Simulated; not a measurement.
# LuAu, PBE: a self-consistent calculation at fixed positions

Program: an electronic-structure code (development build), plane waves with its own PAW datasets. The cell is a known structure type with other elements put in, then strained and with its atoms displaced. It was generated, and needn't be a real material.

## Input

Lengths are in Å, energies in eV and positions fractional. Keys for the starting density, mixing and convergence are left out.

```yaml
crystal:
  lattice:
    - [0.003995, 2.800666, 2.810752]
    - [2.866091, -0.012425, 2.827172]
    - [2.848016, 2.799011, 0.00565]
  atoms:
    - { symbol: Lu, position: [0.908452, 0.011619, 0.06525] }
    - { symbol: Au, position: [0.501741, 0.497913, 0.487761] }
kpoints:
  mp_grid: { grid: [6, 6, 6], shift: [0.5, 0.5, 0.5] }
magnetization:
  spin_polarized: false
scf:
  occupations: { method: fermi_dirac }
  lower_state_search: "off"
hamiltonian:
  pseudopotentials: { kind: paw }
  xc: pbe
basis:
  ecutwfc: 420
```

## Result

- Free energy: -27882.7414 eV per cell, -13941.3707 eV per atom (its zero depends on the PAW datasets)
- Energy extrapolated to zero smearing: -27882.7217 eV per cell
- Valence electrons: 44
- k-points at the start of the run: 108
- Spin: not polarised

Electrons near each atom are the smooth valence density's integral over a sphere (radii in Å: Lu 1.40, Au 1.40). The spheres may overlap, only waves up to 11 Å⁻¹ are summed, and the values aren't ionic charges.

| Atom | Electrons |
|---|---|
| Lu 1 | 22.99 |
| Au 2 | 18.09 |

Long-wave Fourier components of the smooth valence density, as its integral over the cell times exp(-iG·r), in electrons:

| h k l | d, Å | Re | Im |
|---|---|---|---|
| 0 1 0 | 3.281 | 5.38 | -1.49 |
| 1 1 1 | 3.261 | 5.39 | 0.67 |
| 1 0 0 | 3.255 | 2.53 | 9.95 |
| 0 0 1 | 3.253 | 3.98 | -8.16 |
| 0 1 1 | 2.855 | 25.8 | -6.70 |
| 1 1 0 | 2.816 | 25.4 | 7.93 |
| 1 0 1 | 2.806 | 27.1 | 3.42 |
| 1 2 1 | 2.013 | 19.7 | 0.90 |
| 1 -1 0 | 2.006 | 17.1 | 7.43 |
| 1 0 -1 | 1.997 | 13.9 | 9.83 |
| 1 1 2 | 1.996 | 18.8 | -2.83 |
| 0 1 -1 | 1.992 | 18.8 | 3.68 |
| 2 1 1 | 1.984 | 16.7 | 8.18 |
| 0 2 1 | 1.723 | 3.78 | -6.07 |

This state isn't known to be the ground state.
